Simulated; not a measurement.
# MnSnIr, r2SCAN0: a self-consistent calculation at fixed positions

Program: an electronic-structure code (development build), plane waves with its own PAW datasets. The cell matches entry 1522487 of the Crystallography Open Database, at 1.001 times its volume per atom.

## Input

Lengths are in Å, energies in eV and positions fractional. Keys for the starting density, mixing and convergence are left out.

```yaml
crystal:
  lattice:
    - [0.0, 3.09189263, 3.09189263]
    - [3.09189263, 0.0, 3.09189263]
    - [3.09189263, 3.09189263, 0.0]
  atoms:
    - { symbol: Mn, position: [0.0, 0.0, 0.0], spin: 4.5 }
    - { symbol: Sn, position: [0.25, 0.25, 0.25] }
    - { symbol: Ir, position: [0.5, 0.5, 0.5], spin: 1.0 }
kpoints:
  mp_grid: { grid: [3, 3, 3], shift: [0, 0, 0] }
magnetization:
  spin_polarized: true
scf:
  occupations: { method: fermi_dirac }
hamiltonian:
  pseudopotentials: { kind: paw }
  xc: r2scan0
basis:
  ecutwfc: 500
```

## Result

The hybrid ran on the mesh above. Its free energy and density were then corrected to a 5×5×5 mesh, by adding the change that an r2SCAN run showed between the two meshes.

- Free energy: -21885.8105 eV per cell, -7295.2702 eV per atom (its zero depends on the PAW datasets)
- Valence electrons: 46
- k-points at the start of the run: 4
- Spin: collinear
- Total spin moment of the cell: about 4.5 μB

Electrons near each atom are the smooth valence density's integral over a sphere (radii in Å: Mn 1.40, Sn 1.40, Ir 1.40). The spheres may overlap, only waves up to 11 Å⁻¹ are summed, and the values aren't ionic charges. The spin moments are the program's own, from other spheres that don't overlap.

| Atom | Electrons | Spin moment, μB |
|---|---|---|
| Mn 1 | 14.01 | 4.35 |
| Sn 2 | 12.61 | -0.09 |
| Ir 3 | 16.01 | 0.17 |

Long-wave Fourier components of the smooth valence density, as its integral over the cell times exp(-iG·r), in electrons:

| h k l | d, Å | Re | Im |
|---|---|---|---|
| 0 0 1 | 3.570 | -0.35 | -9.27 |
| 0 1 0 | 3.570 | -0.35 | -9.27 |
| 1 0 0 | 3.570 | -0.35 | -9.27 |
| 1 1 1 | 3.570 | -0.35 | 9.27 |
| 0 1 1 | 3.092 | 12.4 | 0.00 |
| 1 0 1 | 3.092 | 12.4 | 0.00 |
| 1 1 0 | 3.092 | 12.4 | 0.00 |
| 0 1 -1 | 2.186 | 20.7 | 0.00 |
| 1 0 -1 | 2.186 | 20.7 | 0.00 |
| 1 1 2 | 2.186 | 20.7 | 0.00 |
| 1 2 1 | 2.186 | 20.7 | 0.00 |
| 1 -1 0 | 2.186 | 20.7 | 0.00 |
| 2 1 1 | 2.186 | 20.7 | 0.00 |
| 0 1 2 | 1.865 | 2.12 | 4.66 |

This state isn't known to be the ground state.
